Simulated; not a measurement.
# SiO3H3, r2SCAN: a self-consistent calculation at fixed positions

Program: an electronic-structure code (development build), plane waves with its own PAW datasets. The system is an isolated atom, molecule or cluster in a periodic box.

## Input

Lengths are in Å, energies in eV and positions fractional. Keys for the starting density, mixing and convergence are left out.

```yaml
crystal:
  lattice:
    - [13.077645, 0.0, 0.0]
    - [0.0, 11.604118, 0.0]
    - [0.0, 0.0, 12.863146]
  atoms:
    - { symbol: Si, position: [0.48484721, 0.471382975, 0.478863131] }
    - { symbol: O, position: [0.374223427, 0.488160824, 0.406269386] }
    - { symbol: H, position: [0.366088421, 0.541333658, 0.372193134] }
    - { symbol: O, position: [0.495604288, 0.514492796, 0.60612094] }
    - { symbol: H, position: [0.504806182, 0.587424515, 0.627806866] }
    - { symbol: O, position: [0.587732452, 0.412575485, 0.420797001] }
    - { symbol: H, position: [0.633911579, 0.47597783, 0.391656882] }
kpoints:
  mp_grid: { grid: [1, 1, 1], shift: [0.0, 0.0, 0.0] }
magnetization:
  spin_polarized: true
scf:
  occupations: { method: fermi_dirac }
hamiltonian:
  pseudopotentials: { kind: paw }
  xc: r2scan
basis:
  ecutwfc: 500
```

## Result

- Free energy: -2389.4622 eV per cell, -341.3517 eV per atom (its zero depends on the PAW datasets)
- Energy extrapolated to zero smearing: -2389.4538 eV per cell
- Valence electrons: 25
- k-points at the start of the run: 1
- Spin: collinear
- Total spin moment of the cell: about -1.0 μB

Electrons near each atom are the smooth valence density's integral over a sphere (radii in Å: Si 1.40, O 0.95, H 0.66). The spheres may overlap, only waves up to 11 Å⁻¹ are summed, and the values aren't ionic charges. The spin moments are the program's own, from other spheres that don't overlap.

| Atom | Electrons | Spin moment, μB |
|---|---|---|
| Si 1 | 5.00 | -0.10 |
| O 2 | 6.10 | -0.02 |
| H 3 | 1.76 | 0.00 |
| O 4 | 5.96 | -0.02 |
| H 5 | 1.24 | -0.01 |
| O 6 | 5.85 | -0.03 |
| H 7 | 0.91 | -0.01 |

Long-wave Fourier components of the smooth valence density, as its integral over the cell times exp(-iG·r), in electrons:

| h k l | d, Å | Re | Im |
|---|---|---|---|
| 1 0 0 | 13.078 | -21.0 | -1.68 |
| 0 0 1 | 12.863 | -20.5 | -3.45 |
| 0 1 0 | 11.604 | -23.0 | -3.45 |
| 1 0 1 | 9.171 | 16.4 | 2.82 |
| 1 0 -1 | 9.171 | 18.1 | -0.39 |
| 1 1 0 | 8.680 | 20.8 | 4.81 |
| 1 -1 0 | 8.680 | 17.8 | -0.68 |
| 0 1 1 | 8.616 | 16.4 | 6.06 |
| 0 1 -1 | 8.616 | 21.2 | 0.15 |
| 1 1 1 | 7.195 | -13.9 | -6.01 |
| 1 1 -1 | 7.195 | -20.2 | -2.07 |
| 1 -1 1 | 7.195 | -15.5 | 0.43 |
| 1 -1 -1 | 7.195 | -13.5 | 1.46 |
| 2 0 0 | 6.539 | 11.6 | 1.49 |

This state isn't known to be the ground state.
